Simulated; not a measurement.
# Co2Ti, a composed functional: a self-consistent calculation at fixed positions

Program: an electronic-structure code (development build), plane waves with its own PAW datasets. The cell is a crystal's, with a point defect. It was generated, and needn't be a real material.

## Input

Lengths are in Å, energies in eV and positions fractional. Keys for the starting density, mixing and convergence are left out.

```yaml
crystal:
  lattice:
    - [3.5176, -0.001161, 0.079385]
    - [-0.001161, 3.513081, 0.030059]
    - [0.079385, 0.030059, 3.579149]
  atoms:
    - { symbol: Co, position: [0.966986, 0.481448, 0.502169], spin: 3.0 }
    - { symbol: Co, position: [0.495412, 0.51348, 0.991386], spin: -3.0 }
    - { symbol: Ti, position: [0.949912, 0.963941, 0.028318], spin: 1.0 }
kpoints:
  mp_grid: { grid: [5, 5, 5], shift: [0, 0, 0] }
magnetization:
  spin_polarized: true
scf:
  occupations: { method: methfessel_paxton, width: 0.0701 }
hamiltonian:
  pseudopotentials: { kind: paw }
  xc: { preset: r2scan0, exx: 0.146 }
basis:
  ecutwfc: 500
```

## Result

- Free energy: -12761.7196 eV per cell, -4253.9065 eV per atom (its zero depends on the PAW datasets)
- Energy extrapolated to zero smearing: -12761.7196 eV per cell
- Valence electrons: 46
- k-points at the start of the run: 63
- Spin: collinear
- Total spin moment of the cell: about 1.5 μB

Electrons near each atom are the smooth valence density's integral over a sphere (radii in Å: Co 1.39, Ti 1.40). The spheres may overlap, only waves up to 11 Å⁻¹ are summed, and the values aren't ionic charges. The spin moments are the program's own, from other spheres that don't overlap.

| Atom | Electrons | Spin moment, μB |
|---|---|---|
| Co 1 | 16.77 | 1.78 |
| Co 2 | 16.90 | 1.62 |
| Ti 3 | 11.21 | -1.02 |

Long-wave Fourier components of the smooth valence density, as its integral over the cell times exp(-iG·r), in electrons:

| h k l | d, Å | Re | Im |
|---|---|---|---|
| 0 0 1 | 3.576 | 8.12 | -0.54 |
| 1 0 0 | 3.515 | 7.37 | 4.94 |
| 0 1 0 | 3.513 | -19.0 | 1.44 |
| 1 0 1 | 2.565 | -16.4 | -2.26 |
| 0 1 1 | 2.527 | 6.10 | 1.86 |
| 1 -1 0 | 2.486 | 6.01 | 0.76 |
| 0 1 -1 | 2.485 | 5.58 | 5.43 |
| 1 1 0 | 2.483 | 5.75 | -1.10 |
| 1 0 -1 | 2.453 | -16.6 | 0.78 |
| 1 1 1 | 2.083 | 24.0 | 4.76 |
| 1 -1 1 | 2.060 | 24.4 | 1.96 |
| 1 -1 -1 | 2.023 | 23.9 | 2.89 |
| 1 1 -1 | 1.999 | 22.1 | 5.28 |
| 0 0 2 | 1.788 | 21.1 | -0.77 |

This state isn't known to be the ground state.
